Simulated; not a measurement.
# Pb10Li6, PBE: a self-consistent calculation at fixed positions

Program: an electronic-structure code (development build), plane waves with its own PAW datasets. The cell is a known structure type with other elements put in, at an estimated volume. It was generated, and needn't be a real material.

## Input

Lengths are in Å, energies in eV and positions fractional. Keys for the starting density, mixing and convergence are left out.

```yaml
crystal:
  lattice:
    - [4.93919, 4.00883, 0.0]
    - [4.93919, -4.00883, 0.0]
    - [0.0, 0.0, -10.078533]
  atoms:
    - { symbol: Pb, position: [0.58378, 0.01436, 0.75] }
    - { symbol: Pb, position: [0.41622, 0.98564, 0.25] }
    - { symbol: Pb, position: [0.01436, 0.58378, 0.25] }
    - { symbol: Pb, position: [0.98564, 0.41622, 0.75] }
    - { symbol: Pb, position: [0.19504, 0.80496, 0.44602] }
    - { symbol: Pb, position: [0.80496, 0.19504, 0.94602] }
    - { symbol: Pb, position: [0.80496, 0.19504, 0.55398] }
    - { symbol: Pb, position: [0.19504, 0.80496, 0.05398] }
    - { symbol: Pb, position: [0.53799, 0.46201, 0.75] }
    - { symbol: Pb, position: [0.46201, 0.53799, 0.25] }
    - { symbol: Li, position: [0.70685, 0.70685, 0.0] }
    - { symbol: Li, position: [0.29315, 0.29315, 0.5] }
    - { symbol: Li, position: [0.29315, 0.29315, 0.0] }
    - { symbol: Li, position: [0.70685, 0.70685, 0.5] }
    - { symbol: Li, position: [0.1356, 0.8644, 0.75] }
    - { symbol: Li, position: [0.8644, 0.1356, 0.25] }
kpoints:
  mp_grid: { grid: [3, 3, 2], shift: [0.5, 0.5, 0.5] }
magnetization:
  spin_polarized: false
scf:
  occupations: { method: fermi_dirac }
  lower_state_search: "off"
hamiltonian:
  pseudopotentials: { kind: paw }
  xc: pbe
basis:
  ecutwfc: 420
```

## Result

- Free energy: -120288.6647 eV per cell, -7518.0415 eV per atom (its zero depends on the PAW datasets)
- Energy extrapolated to zero smearing: -120288.5478 eV per cell
- Valence electrons: 158
- k-points at the start of the run: 4
- Spin: not polarised

Electrons near each atom are the smooth valence density's integral over a sphere (radii in Å: Pb 1.40, Li 1.40). The spheres may overlap, only waves up to 11 Å⁻¹ are summed, and the values aren't ionic charges.

| Atom | Electrons |
|---|---|
| Pb 1 | 12.21 |
| Pb 2 | 12.21 |
| Pb 3 | 12.21 |
| Pb 4 | 12.21 |
| Pb 5 | 12.21 |
| Pb 6 | 12.21 |
| Pb 7 | 12.21 |
| Pb 8 | 12.21 |
| Pb 9 | 12.25 |
| Pb 10 | 12.25 |
| Li 11 | 2.43 |
| Li 12 | 2.43 |
| Li 13 | 2.43 |
| Li 14 | 2.43 |
| Li 15 | 2.45 |
| Li 16 | 2.45 |

Long-wave Fourier components of the smooth valence density, as its integral over the cell times exp(-iG·r), in electrons:

| h k l | d, Å | Re | Im |
|---|---|---|---|
| 0 1 0 | 6.225 | -3.23 | 0.00 |
| 1 0 0 | 6.225 | -3.23 | 0.00 |
| 0 1 1 | 5.296 | 28.8 | 0.00 |
| 0 1 -1 | 5.296 | -28.8 | 0.00 |
| 1 0 1 | 5.296 | -28.8 | 0.00 |
| 1 0 -1 | 5.296 | 28.8 | 0.00 |
| 0 0 2 | 5.039 | -27.0 | 0.00 |
| 1 1 0 | 4.939 | 26.4 | 0.00 |
| 1 -1 0 | 4.009 | -39.5 | 0.00 |
| 0 1 2 | 3.917 | 20.9 | 0.00 |
| 0 1 -2 | 3.917 | 20.9 | 0.00 |
| 1 0 2 | 3.917 | 20.9 | 0.00 |
| 1 0 -2 | 3.917 | 20.9 | 0.00 |
| 1 -1 1 | 3.725 | -10.8 | 0.00 |

This state isn't known to be the ground state.
